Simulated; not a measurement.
# Na6S8Sb2, r2SCAN: a self-consistent calculation at fixed positions

Program: an electronic-structure code (development build), plane waves with its own PAW datasets. The cell is strained, with displaced atoms. It was generated, and needn't be a real material.

## Input

Lengths are in Å, energies in eV and positions fractional. Keys for the starting density, mixing and convergence are left out.

```yaml
crystal:
  lattice:
    - [7.132967, -0.006478, 0.105775]
    - [-0.006478, 7.072281, -0.047212]
    - [0.10761, -0.048031, 7.201535]
  atoms:
    - { symbol: Na, position: [0.051753, 0.470891, 0.069424] }
    - { symbol: Na, position: [0.469763, 0.997354, 0.89267] }
    - { symbol: Na, position: [0.483316, 0.006669, 0.475466] }
    - { symbol: Na, position: [0.999743, 0.476577, 0.567392] }
    - { symbol: Na, position: [0.990321, 0.00989, 0.499344] }
    - { symbol: Na, position: [0.50794, 0.490981, 0.982679] }
    - { symbol: S, position: [0.19725, 0.169673, 0.176817] }
    - { symbol: S, position: [0.175557, 0.786593, 0.812606] }
    - { symbol: S, position: [0.768482, 0.878632, 0.172548] }
    - { symbol: S, position: [0.850235, 0.24095, 0.811034] }
    - { symbol: S, position: [0.720176, 0.336523, 0.307308] }
    - { symbol: S, position: [0.6603, 0.723826, 0.66859] }
    - { symbol: S, position: [0.351458, 0.654093, 0.331624] }
    - { symbol: S, position: [0.345126, 0.291911, 0.708699] }
    - { symbol: Sb, position: [0.014551, 0.998143, 0.967103] }
    - { symbol: Sb, position: [0.522311, 0.49177, 0.55024] }
kpoints:
  mp_grid: { grid: [3, 3, 3], shift: [0.5, 0.0, 0.0] }
magnetization:
  spin_polarized: false
scf:
  occupations: { method: fermi_dirac }
  lower_state_search: "off"
hamiltonian:
  pseudopotentials: { kind: paw }
  xc: r2scan
basis:
  ecutwfc: 500
```

## Result

- Free energy: -29188.3235 eV per cell, -1824.2702 eV per atom (its zero depends on the PAW datasets)
- Energy extrapolated to zero smearing: -29188.3233 eV per cell
- Valence electrons: 132
- k-points at the start of the run: 14
- Spin: not polarised

Electrons near each atom are the smooth valence density's integral over a sphere (radii in Å: Na 1.40, S 1.32, Sb 1.40). The spheres may overlap, only waves up to 11 Å⁻¹ are summed, and the values aren't ionic charges.

| Atom | Electrons |
|---|---|
| Na 1 | 8.29 |
| Na 2 | 8.32 |
| Na 3 | 8.26 |
| Na 4 | 8.25 |
| Na 5 | 8.19 |
| Na 6 | 8.24 |
| S 7 | 5.38 |
| S 8 | 5.52 |
| S 9 | 5.26 |
| S 10 | 5.36 |
| S 11 | 5.27 |
| S 12 | 5.62 |
| S 13 | 5.37 |
| S 14 | 5.53 |
| Sb 15 | 13.41 |
| Sb 16 | 13.64 |

Long-wave Fourier components of the smooth valence density, as the integral over the cell of the density times exp(-iG·r), in electrons:

| h k l | d, Å | Re | Im |
|---|---|---|---|
| 0 0 1 | 7.199 | -0.99 | 11.7 |
| 1 0 0 | 7.131 | -2.29 | -2.51 |
| 0 1 0 | 7.072 | 0.12 | -5.62 |
| 1 0 1 | 5.143 | 16.1 | -10.4 |
| 0 1 -1 | 5.079 | 12.6 | -1.52 |
| 1 -1 0 | 5.025 | 13.6 | 2.78 |
| 1 1 0 | 5.017 | 13.3 | -6.62 |
| 0 1 1 | 5.012 | 11.0 | -0.32 |
| 1 0 -1 | 4.992 | 13.4 | -1.56 |
| 1 -1 1 | 4.181 | 7.75 | 2.34 |
| 1 1 1 | 4.139 | 2.56 | 4.27 |
| 1 1 -1 | 4.094 | -0.55 | 0.13 |
| 1 -1 -1 | 4.063 | -2.26 | -0.31 |
| 0 0 2 | 3.599 | 30.6 | -2.10 |

This state isn't known to be the ground state.
